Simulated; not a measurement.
# Ti2N2Br2, PBE0: a self-consistent calculation at fixed positions

Program: an electronic-structure code (development build), plane waves with its own PAW datasets. The cell matches entry 1537489 of the Crystallography Open Database, at 1.030 times its volume per atom.

## Input

Lengths are in Å, energies in eV and positions fractional. Keys for the starting density, mixing and convergence are left out.

```yaml
crystal:
  lattice:
    - [3.966398, 0.0, 0.0]
    - [0.0, 3.382599, 0.0]
    - [0.0, 0.0, 8.415592]
  atoms:
    - { symbol: Ti, position: [0.0, 0.5, 0.08], spin: 1.0 }
    - { symbol: Ti, position: [0.5, 0.0, 0.92], spin: 1.0 }
    - { symbol: "N", position: [0.0, 0.0, 0.95] }
    - { symbol: "N", position: [0.5, 0.5, 0.05] }
    - { symbol: Br, position: [0.0, 0.0, 0.33] }
    - { symbol: Br, position: [0.5, 0.5, 0.67] }
kpoints:
  mp_grid: { grid: [3, 3, 1], shift: [0, 0, 0] }
magnetization:
  spin_polarized: true
scf:
  occupations: { method: fermi_dirac }
hamiltonian:
  pseudopotentials: { kind: paw }
  xc: pbe0
basis:
  ecutwfc: 420
```

## Result

The hybrid ran on the mesh above. Its free energy and density were then corrected to a 5×5×2 mesh, by adding the change that a PBE run showed between the two meshes.

- Free energy: -11345.0357 eV per cell, -1890.8393 eV per atom (its zero depends on the PAW datasets)
- Valence electrons: 48
- k-points at the start of the run: 4
- Spin: collinear, with every site's spin moment under 0.01 μB

Electrons near each atom are the smooth valence density's integral over a sphere (radii in Å: Ti 1.40, N 1.02, Br 1.40). The spheres may overlap, only waves up to 11 Å⁻¹ are summed, and the values aren't ionic charges.

| Atom | Electrons |
|---|---|
| Ti 1 | 11.44 |
| Ti 2 | 11.44 |
| N 3 | 5.05 |
| N 4 | 5.05 |
| Br 5 | 6.08 |
| Br 6 | 6.08 |

Long-wave Fourier components of the smooth valence density, as its integral over the cell times exp(-iG·r), in electrons:

| h k l | d, Å | Re | Im |
|---|---|---|---|
| 0 0 1 | 8.416 | 22.3 | 0.00 |
| 0 0 2 | 4.208 | 11.4 | 0.00 |
| 1 0 1 | 3.588 | 0.00 | -11.9 |
| 1 0 -1 | 3.588 | 0.00 | 11.9 |
| 0 1 1 | 3.139 | 0.00 | 3.80 |
| 0 1 -1 | 3.139 | 0.00 | -3.80 |
| 1 0 2 | 2.886 | 0.00 | -3.37 |
| 1 0 -2 | 2.886 | 0.00 | 3.37 |
| 0 0 3 | 2.805 | 9.90 | 0.00 |
| 0 1 2 | 2.636 | 0.00 | 18.0 |
| 0 1 -2 | 2.636 | 0.00 | -18.0 |
| 1 1 0 | 2.574 | -2.39 | 0.00 |
| 1 -1 0 | 2.574 | -2.39 | 0.00 |
| 1 1 1 | 2.461 | -6.68 | 0.00 |

This state isn't known to be the ground state. A hybrid can settle in a wrong state on a partly filled d or f shell, so these values are doubtful.
